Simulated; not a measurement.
# MnBr2, a composed functional: a self-consistent calculation at fixed positions

Program: an electronic-structure code (development build), plane waves with its own PAW datasets. The cell is strained, with displaced atoms. It was generated, and needn't be a real material.

## Input

Lengths are in Å, energies in eV and positions fractional. Keys for the starting density, mixing and convergence are left out.

```yaml
crystal:
  lattice:
    - [3.612431, -0.017998, -0.008101]
    - [-1.821803, 3.170709, 0.061585]
    - [-0.013128, 0.107653, 6.101703]
  atoms:
    - { symbol: Mn, position: [0.069622, 0.022014, 0.038139] }
    - { symbol: Br, position: [0.467891, 0.694645, 0.225441] }
    - { symbol: Br, position: [0.699323, 0.308795, 0.735137] }
kpoints:
  mp_grid: { grid: [6, 6, 3], shift: [0.5, 0.5, 0.5] }
magnetization:
  spin_polarized: false
scf:
  occupations: { method: fermi_dirac, width: 0.1351 }
  lower_state_search: "off"
hamiltonian:
  pseudopotentials: { kind: paw }
  xc: { exchange: r2scan, correlation: pbesol }
basis:
  ecutwfc: 500
```

## Result

- Free energy: -9506.2132 eV per cell, -3168.7377 eV per atom (its zero depends on the PAW datasets)
- Energy extrapolated to zero smearing: -9506.0779 eV per cell
- Valence electrons: 29
- k-points at the start of the run: 54
- Spin: not polarised

Electrons near each atom are the smooth valence density's integral over a sphere (radii in Å: Mn 1.40, Br 1.40). The spheres may overlap, only waves up to 11 Å⁻¹ are summed, and the values aren't ionic charges.

| Atom | Electrons |
|---|---|
| Mn 1 | 14.44 |
| Br 2 | 6.36 |
| Br 3 | 6.10 |

Long-wave Fourier components of the smooth valence density, as its integral over the cell times exp(-iG·r), in electrons:

| h k l | d, Å | Re | Im |
|---|---|---|---|
| 0 0 1 | 6.099 | 13.4 | -3.05 |
| 0 1 0 | 3.160 | 8.43 | -1.45 |
| 1 -1 0 | 3.150 | 8.26 | -2.03 |
| 1 0 0 | 3.123 | 5.66 | -2.20 |
| 0 0 2 | 3.049 | 3.58 | -6.37 |
| 0 1 1 | 2.848 | 14.0 | -3.24 |
| 1 -1 -1 | 2.823 | 6.15 | 2.34 |
| 1 0 1 | 2.796 | 4.58 | -4.92 |
| 1 -1 1 | 2.774 | 12.6 | -6.80 |
| 0 1 -1 | 2.766 | 5.27 | 1.64 |
| 1 0 -1 | 2.764 | 12.1 | -3.73 |
| 0 1 2 | 2.235 | 7.89 | -4.68 |
| 1 -1 -2 | 2.215 | 8.68 | 1.09 |
| 1 0 2 | 2.197 | 6.66 | -7.09 |

This state isn't known to be the ground state.
